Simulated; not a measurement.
# O4Ag4K4, r2SCAN: a self-consistent calculation at fixed positions

Program: an electronic-structure code (development build), plane waves with its own PAW datasets. The cell is disordered. It was generated, and needn't be a real material.

## Input

Lengths are in Å, energies in eV and positions fractional. Keys for the starting density, mixing and convergence are left out.

```yaml
crystal:
  lattice:
    - [7.090242, 0.878656, -0.728426]
    - [-0.139133, 6.416787, -1.120633]
    - [-0.121066, -0.723189, 6.408539]
  atoms:
    - { symbol: O, position: [0.803604, 0.973863, 0.175844] }
    - { symbol: O, position: [0.057152, 0.13276, 0.407578] }
    - { symbol: O, position: [0.862955, 0.937681, 0.676259] }
    - { symbol: O, position: [0.295782, 0.832376, 0.693757] }
    - { symbol: Ag, position: [0.592367, 0.747634, 0.561889] }
    - { symbol: Ag, position: [0.935074, 0.215545, 0.989529] }
    - { symbol: Ag, position: [0.189037, 0.632713, 0.348873] }
    - { symbol: Ag, position: [0.764167, 0.332243, 0.382075] }
    - { symbol: K, position: [0.383732, 0.13375, 0.05527] }
    - { symbol: K, position: [0.415486, 0.234041, 0.585578] }
    - { symbol: K, position: [0.621459, 0.614107, 0.031866] }
    - { symbol: K, position: [0.068827, 0.614055, 0.849891] }
kpoints:
  mp_grid: { grid: [3, 3, 3], shift: [0.5, 0.5, 0.5] }
magnetization:
  spin_polarized: false
scf:
  occupations: { method: fermi_dirac }
  lower_state_search: "off"
hamiltonian:
  pseudopotentials: { kind: paw }
  xc: r2scan
basis:
  ecutwfc: 500
```

## Result

- Free energy: -38848.5064 eV per cell, -3237.3755 eV per atom (its zero depends on the PAW datasets)
- Energy extrapolated to zero smearing: -38848.3580 eV per cell
- Valence electrons: 136
- k-points at the start of the run: 14
- Spin: not polarised

Electrons near each atom are the smooth valence density's integral over a sphere (radii in Å: O 0.95, Ag 1.40, K 1.40). The spheres may overlap, only waves up to 11 Å⁻¹ are summed, and the values aren't ionic charges.

| Atom | Electrons |
|---|---|
| O 1 | 5.36 |
| O 2 | 5.31 |
| O 3 | 5.35 |
| O 4 | 5.45 |
| Ag 5 | 17.92 |
| Ag 6 | 17.86 |
| Ag 7 | 17.83 |
| Ag 8 | 17.94 |
| K 9 | 7.85 |
| K 10 | 7.83 |
| K 11 | 7.85 |
| K 12 | 7.84 |

Long-wave Fourier components of the smooth valence density, as the integral over the cell of the density times exp(-iG·r), in electrons:

| h k l | d, Å | Re | Im |
|---|---|---|---|
| 1 0 0 | 7.093 | 8.20 | 13.1 |
| 0 1 0 | 6.231 | -4.26 | -0.94 |
| 0 0 1 | 6.156 | -15.9 | -9.71 |
| 0 1 -1 | 5.124 | 21.6 | -28.5 |
| 1 0 -1 | 4.912 | 13.9 | 8.54 |
| 1 1 0 | 4.888 | 16.5 | -14.1 |
| 1 1 -1 | 4.501 | -7.66 | 12.5 |
| 1 -1 0 | 4.499 | -13.1 | 20.9 |
| 1 0 1 | 4.425 | 19.8 | -7.00 |
| 0 1 1 | 3.887 | -5.76 | -6.77 |
| 1 -1 1 | 3.876 | 5.44 | 14.9 |
| 2 0 0 | 3.546 | -6.53 | -2.11 |
| 1 -1 -1 | 3.429 | 3.39 | -10.3 |
| 1 1 1 | 3.388 | 0.43 | -16.0 |

This state isn't known to be the ground state.
